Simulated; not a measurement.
# Ti2Pd2Er2, r2SCAN: a self-consistent calculation at fixed positions

Program: an electronic-structure code (development build), plane waves with its own PAW datasets. The cell is a known structure type with other elements put in, then strained and with its atoms displaced. It was generated, and needn't be a real material.

## Input

Lengths are in Å, energies in eV and positions fractional. Keys for the starting density, mixing and convergence are left out.

```yaml
crystal:
  lattice:
    - [4.008926, 0.00311, -0.045862]
    - [0.00311, 4.061099, -0.051463]
    - [-0.086253, -0.096786, 7.330317]
  atoms:
    - { symbol: Ti, position: [0.717236, 0.292831, 0.977608] }
    - { symbol: Ti, position: [0.297567, 0.752302, 0.040042] }
    - { symbol: Pd, position: [0.25306, 0.288487, 0.237333] }
    - { symbol: Pd, position: [0.776812, 0.776154, 0.729425] }
    - { symbol: Er, position: [0.296878, 0.303789, 0.683655] }
    - { symbol: Er, position: [0.723025, 0.665989, 0.367727] }
kpoints:
  mp_grid: { grid: [5, 5, 3], shift: [0.5, 0.5, 0.0] }
magnetization:
  spin_polarized: false
scf:
  occupations: { method: fermi_dirac }
  lower_state_search: standard
hamiltonian:
  pseudopotentials: { kind: paw }
  xc: r2scan
basis:
  ecutwfc: 500
```

## Result

- Free energy: -43174.6618 eV per cell, -7195.7770 eV per atom (its zero depends on the PAW datasets)
- Energy extrapolated to zero smearing: -43174.2384 eV per cell
- Valence electrons: 104
- k-points at the start of the run: 38
- Spin: not polarised

Electrons near each atom are the smooth valence density's integral over a sphere (radii in Å: Ti 1.40, Pd 1.40, Er 1.40). The spheres may overlap, only waves up to 11 Å⁻¹ are summed, and the values aren't ionic charges.

| Atom | Electrons |
|---|---|
| Ti 1 | 11.00 |
| Ti 2 | 11.04 |
| Pd 3 | 17.62 |
| Pd 4 | 17.53 |
| Er 5 | 20.15 |
| Er 6 | 20.17 |

Long-wave Fourier components of the smooth valence density, as its integral over the cell times exp(-iG·r), in electrons:

| h k l | d, Å | Re | Im |
|---|---|---|---|
| 0 0 1 | 7.327 | -1.26 | 2.29 |
| 0 1 0 | 4.060 | -17.7 | -0.80 |
| 1 0 0 | 4.008 | -10.2 | 0.51 |
| 0 0 2 | 3.663 | -23.2 | -3.08 |
| 0 1 -1 | 3.591 | 3.28 | -11.9 |
| 1 0 -1 | 3.551 | 2.60 | -7.34 |
| 0 1 1 | 3.513 | 6.65 | 0.23 |
| 1 0 1 | 3.483 | -3.83 | -6.22 |
| 1 1 0 | 2.854 | -29.9 | 3.28 |
| 1 -1 0 | 2.851 | 36.5 | -3.13 |
| 0 1 -2 | 2.756 | 18.1 | 11.4 |
| 1 0 -2 | 2.736 | 25.2 | 7.83 |
| 1 1 -1 | 2.691 | 39.3 | 2.70 |
| 0 1 2 | 2.686 | -12.1 | 3.15 |

This state isn't known to be the ground state.
